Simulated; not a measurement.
# PTa, PBE: a self-consistent calculation at fixed positions

Program: an electronic-structure code (development build), plane waves with its own PAW datasets. The cell is a known structure type with other elements put in, then strained and with its atoms displaced. It was generated, and needn't be a real material.

## Input

Lengths are in Å, energies in eV and positions fractional. Keys for the starting density, mixing and convergence are left out.

```yaml
crystal:
  lattice:
    - [0.030639, 2.630073, 2.461519]
    - [2.415113, 0.100473, 2.391684]
    - [2.502814, 2.647939, 0.012772]
  atoms:
    - { symbol: P, position: [0.992106, 0.97588, 0.058957] }
    - { symbol: Ta, position: [0.565327, 0.539571, 0.431006] }
kpoints:
  mp_grid: { grid: [6, 6, 6], shift: [0.0, 0.5, 0.5] }
magnetization:
  spin_polarized: false
scf:
  occupations: { method: fermi_dirac }
  lower_state_search: "off"
hamiltonian:
  pseudopotentials: { kind: paw }
  xc: pbe
basis:
  ecutwfc: 420
```

## Result

- Free energy: -10687.5130 eV per cell, -5343.7565 eV per atom (its zero depends on the PAW datasets)
- Energy extrapolated to zero smearing: -10687.4969 eV per cell
- Valence electrons: 18
- k-points at the start of the run: 108
- Spin: not polarised

Electrons near each atom are the smooth valence density's integral over a sphere (radii in Å: P 1.39, Ta 1.40). The spheres may overlap, only waves up to 11 Å⁻¹ are summed, and the values aren't ionic charges.

| Atom | Electrons |
|---|---|
| P 1 | 5.60 |
| Ta 2 | 11.70 |

Long-wave Fourier components of the smooth valence density, as its integral over the cell times exp(-iG·r), in electrons:

| h k l | d, Å | Re | Im |
|---|---|---|---|
| 1 1 1 | 2.915 | -4.49 | 1.14 |
| 0 0 1 | 2.900 | -4.15 | -3.41 |
| 1 0 0 | 2.874 | -4.03 | 2.66 |
| 0 1 0 | 2.767 | -4.27 | 1.76 |
| 1 0 1 | 2.585 | 6.64 | -0.27 |
| 0 1 1 | 2.441 | 5.85 | 0.69 |
| 1 1 0 | 2.419 | 4.73 | -2.74 |
| 1 1 2 | 1.819 | 2.86 | 0.47 |
| 2 1 1 | 1.797 | 2.21 | -1.52 |
| 1 0 -1 | 1.740 | 1.63 | -1.75 |
| 0 1 -1 | 1.737 | 1.94 | -1.49 |
| 1 -1 0 | 1.734 | 2.48 | -0.39 |
| 1 2 1 | 1.697 | 1.94 | -0.99 |
| 2 1 2 | 1.573 | -1.97 | 0.49 |

This state isn't known to be the ground state.
